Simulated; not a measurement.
# LaSi2Pd2, a composed functional: a self-consistent calculation at fixed positions

Program: an electronic-structure code (development build), plane waves with its own PAW datasets. The cell is a known structure type with other elements put in, then strained and with its atoms displaced. It was generated, and needn't be a real material.

## Input

Lengths are in Å, energies in eV and positions fractional. Keys for the starting density, mixing and convergence are left out.

```yaml
crystal:
  lattice:
    - [-0.069529, 4.128771, -0.003291]
    - [4.103081, -0.069529, -0.023783]
    - [2.046608, 2.033749, -5.10561]
  atoms:
    - { symbol: La, position: [0.958052, 0.988199, 0.984781] }
    - { symbol: Si, position: [0.35199, 0.369378, 0.241086] }
    - { symbol: Si, position: [0.61729, 0.645545, 0.738391] }
    - { symbol: Pd, position: [0.720851, 0.211386, 0.522205] }
    - { symbol: Pd, position: [0.284793, 0.727934, 0.522526] }
kpoints:
  mp_grid: { grid: [3, 3, 2], shift: [0, 0, 0] }
magnetization:
  spin_polarized: false
scf:
  occupations: { method: fermi_dirac }
hamiltonian:
  pseudopotentials: { kind: paw }
  xc:
    exchange: pbe
    correlation: pbe
    exx: { coeff: 0.477, omega: 0.135 }
basis:
  ecutwfc: 420
```

## Result

The hybrid ran on the mesh above. Its free energy and density were then corrected to a 5×5×4 mesh, by adding the change that a PBE run showed between the two meshes.

- Free energy: -21491.8772 eV per cell, -4298.3754 eV per atom (its zero depends on the PAW datasets)
- Valence electrons: 55
- k-points at the start of the run: 10
- Spin: not polarised

Electrons near each atom are the smooth valence density's integral over a sphere (radii in Å: La 1.40, Si 1.40, Pd 1.40). The spheres may overlap, only waves up to 11 Å⁻¹ are summed, and the values aren't ionic charges.

| Atom | Electrons |
|---|---|
| La 1 | 8.21 |
| Si 2 | 3.49 |
| Si 3 | 4.21 |
| Pd 4 | 17.82 |
| Pd 5 | 17.83 |

Long-wave Fourier components of the smooth valence density, as the integral over the cell of the density times exp(-iG·r), in electrons:

| h k l | d, Å | Re | Im |
|---|---|---|---|
| 0 0 1 | 5.092 | -23.0 | 5.04 |
| 1 0 1 | 3.827 | 8.09 | 0.69 |
| 1 0 0 | 3.822 | -2.50 | 1.35 |
| 0 1 1 | 3.820 | 1.28 | 0.85 |
| 0 1 0 | 3.789 | 4.61 | 0.81 |
| 1 -1 0 | 2.959 | -16.7 | 5.82 |
| 1 1 1 | 2.861 | -16.8 | 0.98 |
| 0 1 2 | 2.630 | 4.90 | 0.75 |
| 1 0 2 | 2.624 | -0.42 | 2.81 |
| 1 0 -1 | 2.619 | 8.04 | 1.08 |
| 0 1 -1 | 2.600 | 2.87 | -0.55 |
| 1 -1 -1 | 2.567 | 22.9 | -1.16 |
| 1 -1 1 | 2.551 | 21.4 | -6.10 |
| 0 0 2 | 2.546 | 20.9 | -5.27 |

This state isn't known to be the ground state.
